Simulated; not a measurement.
# O6Ba2Te2, a composed functional: a self-consistent calculation at fixed positions

Program: an electronic-structure code (development build), plane waves with its own PAW datasets. The cell matches entry 1524714 of the Crystallography Open Database, at 0.989 times its volume per atom.

## Input

Lengths are in Å, energies in eV and positions fractional. Keys for the starting density, mixing and convergence are left out.

```yaml
crystal:
  lattice:
    - [4.616378, 0.0, 0.0]
    - [0.0, 5.921679, 0.0]
    - [-1.998554, 0.0, 6.79052]
  atoms:
    - { symbol: O, position: [0.179, 0.012, 0.326] }
    - { symbol: O, position: [0.821, 0.512, 0.674] }
    - { symbol: O, position: [0.821, 0.988, 0.674] }
    - { symbol: O, position: [0.179, 0.488, 0.326] }
    - { symbol: O, position: [0.657, 0.25, 0.108] }
    - { symbol: O, position: [0.343, 0.75, 0.892] }
    - { symbol: Ba, position: [0.3382, 0.25, 0.6888] }
    - { symbol: Ba, position: [0.6618, 0.75, 0.3112] }
    - { symbol: Te, position: [0.0704, 0.25, 0.1488] }
    - { symbol: Te, position: [0.9296, 0.75, 0.8512] }
kpoints:
  mp_grid: { grid: [3, 2, 2], shift: [0, 0, 0] }
magnetization:
  spin_polarized: false
scf:
  occupations: { method: fermi_dirac }
hamiltonian:
  pseudopotentials: { kind: paw }
  xc: { preset: r2scan0, exx: 0.198 }
basis:
  ecutwfc: 500
```

## Result

The hybrid ran on the mesh above. Its free energy and density were then corrected to a 4×3×3 mesh, by adding the change that an r2SCAN run showed between the two meshes.

- Free energy: -29333.3595 eV per cell, -2933.3360 eV per atom (its zero depends on the PAW datasets)
- Valence electrons: 88
- k-points at the start of the run: 8
- Spin: not polarised

Electrons near each atom are the smooth valence density's integral over a sphere (radii in Å: O 0.95, Ba 1.40, Te 1.40). The spheres may overlap, only waves up to 11 Å⁻¹ are summed, and the values aren't ionic charges.

| Atom | Electrons |
|---|---|
| O 1 | 5.77 |
| O 2 | 5.77 |
| O 3 | 5.77 |
| O 4 | 5.77 |
| O 5 | 5.75 |
| O 6 | 5.75 |
| Ba 7 | 7.32 |
| Ba 8 | 7.32 |
| Te 9 | 14.94 |
| Te 10 | 14.94 |

Long-wave Fourier components of the smooth valence density, as the integral over the cell of the density times exp(-iG·r), in electrons:

| h k l | d, Å | Re | Im |
|---|---|---|---|
| 0 0 1 | 6.790 | 9.09 | 0.00 |
| 0 1 1 | 4.463 | -16.5 | 0.00 |
| 0 1 -1 | 4.463 | 16.5 | 0.00 |
| 1 0 0 | 4.429 | 18.7 | 0.00 |
| 1 0 -1 | 4.307 | 16.7 | 0.00 |
| 1 1 0 | 3.546 | -9.62 | 0.00 |
| 1 -1 0 | 3.546 | 9.62 | 0.00 |
| 1 1 -1 | 3.483 | 20.8 | 0.00 |
| 1 -1 -1 | 3.483 | -20.8 | 0.00 |
| 0 0 2 | 3.395 | -21.0 | 0.00 |
| 1 0 1 | 3.307 | -6.59 | 0.00 |
| 1 0 -2 | 3.159 | -17.1 | 0.00 |
| 0 2 0 | 2.961 | -16.1 | 0.00 |
| 0 1 2 | 2.946 | -29.6 | 0.00 |

This state isn't known to be the ground state.
